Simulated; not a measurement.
# Zn2Pb3Ba2MgF6, r2SCAN: a self-consistent calculation at fixed positions

Program: an electronic-structure code (development build), plane waves with its own PAW datasets. The cell is a stack of two films. It was generated, and needn't be a real material.

## Input

Lengths are in Å, energies in eV and positions fractional. Keys for the starting density, mixing and convergence are left out.

```yaml
crystal:
  lattice:
    - [4.872499, 0.070468, 0.045965]
    - [-2.49971, -4.481321, -0.049111]
    - [0.126688, 0.079965, 13.617711]
  atoms:
    - { symbol: Zn, position: [0.988544, 0.496016, 0.073224] }
    - { symbol: Zn, position: [0.641632, 0.829183, 0.383841] }
    - { symbol: Pb, position: [0.985694, 0.510197, 0.385726] }
    - { symbol: Pb, position: [0.633704, 0.820252, 0.07993] }
    - { symbol: Ba, position: [0.312765, 0.158996, 0.233614] }
    - { symbol: Ba, position: [0.316711, 0.157187, 0.538487] }
    - { symbol: Mg, position: [0.43597, 0.78987, 0.876185] }
    - { symbol: Pb, position: [0.75074, 0.430966, 0.699981] }
    - { symbol: F, position: [0.411302, 0.470762, 0.958966] }
    - { symbol: F, position: [0.999761, 0.572141, 0.840329] }
    - { symbol: F, position: [0.524384, 0.650905, 0.740579] }
    - { symbol: F, position: [0.438045, 0.094387, 0.792077] }
    - { symbol: F, position: [0.841721, 0.005823, 0.916514] }
    - { symbol: F, position: [0.971543, 0.195698, 0.65805] }
kpoints:
  mp_grid: { grid: [4, 4, 2], shift: [0.5, 0.5, 0.0] }
magnetization:
  spin_polarized: false
scf:
  occupations: { method: fermi_dirac }
  lower_state_search: "off"
hamiltonian:
  pseudopotentials: { kind: paw }
  xc: r2scan
basis:
  ecutwfc: 500
```

## Result

- Free energy: -61133.8518 eV per cell, -4366.7037 eV per atom (its zero depends on the PAW datasets)
- Energy extrapolated to zero smearing: -61133.8159 eV per cell
- Valence electrons: 138
- k-points at the start of the run: 16
- Spin: not polarised

Electrons near each atom are the smooth valence density's integral over a sphere (radii in Å: Zn 1.40, Pb 1.40, Ba 1.40, Mg 1.40, F 0.96). The spheres may overlap, only waves up to 11 Å⁻¹ are summed, and the values aren't ionic charges.

| Atom | Electrons |
|---|---|
| Zn 1 | 11.01 |
| Zn 2 | 11.13 |
| Pb 3 | 12.19 |
| Pb 4 | 12.05 |
| Ba 5 | 7.38 |
| Ba 6 | 7.42 |
| Mg 7 | 10.14 |
| Pb 8 | 12.34 |
| F 9 | 6.72 |
| F 10 | 6.75 |
| F 11 | 6.80 |
| F 12 | 6.78 |
| F 13 | 6.74 |
| F 14 | 6.78 |

Long-wave Fourier components of the smooth valence density, as its integral over the cell times exp(-iG·r), in electrons:

| h k l | d, Å | Re | Im |
|---|---|---|---|
| 0 0 1 | 13.615 | 12.2 | 14.8 |
| 0 0 2 | 6.808 | -3.25 | 12.7 |
| 0 0 3 | 4.538 | 11.4 | -25.7 |
| 0 1 0 | 4.444 | -14.0 | 9.37 |
| 1 -1 0 | 4.324 | -9.68 | 14.9 |
| 0 1 -1 | 4.239 | -9.23 | 17.1 |
| 1 0 0 | 4.221 | -5.91 | 14.9 |
| 0 1 1 | 4.211 | 4.26 | 10.0 |
| 1 -1 1 | 4.147 | 2.38 | 10.7 |
| 1 -1 -1 | 4.095 | -5.79 | 16.0 |
| 1 0 1 | 4.044 | -8.96 | -8.43 |
| 1 0 -1 | 4.019 | -3.86 | 7.60 |
| 0 1 -2 | 3.741 | 19.6 | 3.66 |
| 0 1 2 | 3.702 | -18.3 | 9.88 |

This state isn't known to be the ground state.
